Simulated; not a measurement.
# Hg, a composed functional: a self-consistent calculation at fixed positions

Program: an electronic-structure code (development build), plane waves with its own PAW datasets. The system is an isolated atom, molecule or cluster in a periodic box.

## Input

Lengths are in Å, energies in eV and positions fractional. Keys for the starting density, mixing and convergence are left out.

```yaml
crystal:
  lattice:
    - [9.97906, 0.0, 0.0]
    - [0.0, 9.239409, 0.0]
    - [0.0, 0.0, 10.088051]
  atoms:
    - { symbol: Hg, position: [0.52157, 0.771778, 0.086957] }
kpoints:
  mp_grid: { grid: [1, 1, 1], shift: [0.0, 0.0, 0.0] }
magnetization:
  spin_polarized: false
scf:
  occupations: { method: fermi_dirac }
  lower_state_search: "off"
hamiltonian:
  pseudopotentials: { kind: paw }
  xc:
    exchange: { pbe: { weight: 1.0, kappa: 0.822, mu: 0.1706 } }
    correlation: lyp
basis:
  ecutwfc: 420
```

## Result

- Free energy: -13718.3289 eV per cell, -13718.3289 eV per atom (its zero depends on the PAW datasets)
- Energy extrapolated to zero smearing: -13718.3289 eV per cell
- Valence electrons: 20
- k-points at the start of the run: 1
- Spin: not polarised

Electrons near each atom are the smooth valence density's integral over a sphere (radii in Å: Hg 1.40). The spheres may overlap, only waves up to 11 Å⁻¹ are summed, and the values aren't ionic charges.

| Atom | Electrons |
|---|---|
| Hg 1 | 18.45 |

Long-wave Fourier components of the smooth valence density, as its integral over the cell times exp(-iG·r), in electrons:

| h k l | d, Å | Re | Im |
|---|---|---|---|
| 0 0 1 | 10.088 | 16.3 | -9.91 |
| 1 0 0 | 9.979 | -18.9 | 2.58 |
| 0 1 0 | 9.239 | 2.58 | 18.7 |
| 1 0 1 | 7.095 | -14.1 | 11.5 |
| 1 0 -1 | 7.095 | -16.7 | -7.27 |
| 0 1 1 | 6.814 | 11.4 | 14.0 |
| 0 1 -1 | 6.814 | -7.19 | 16.6 |
| 1 1 0 | 6.780 | -4.85 | -17.4 |
| 1 -1 0 | 6.780 | -0.02 | 18.0 |
| 1 1 1 | 5.627 | -12.6 | -11.8 |
| 1 1 -1 | 5.627 | 4.67 | -16.6 |
| 1 -1 1 | 5.627 | 8.96 | 14.8 |
| 1 -1 -1 | 5.627 | -9.00 | 14.8 |
| 0 0 2 | 5.044 | 7.68 | -14.8 |

This state isn't known to be the ground state.
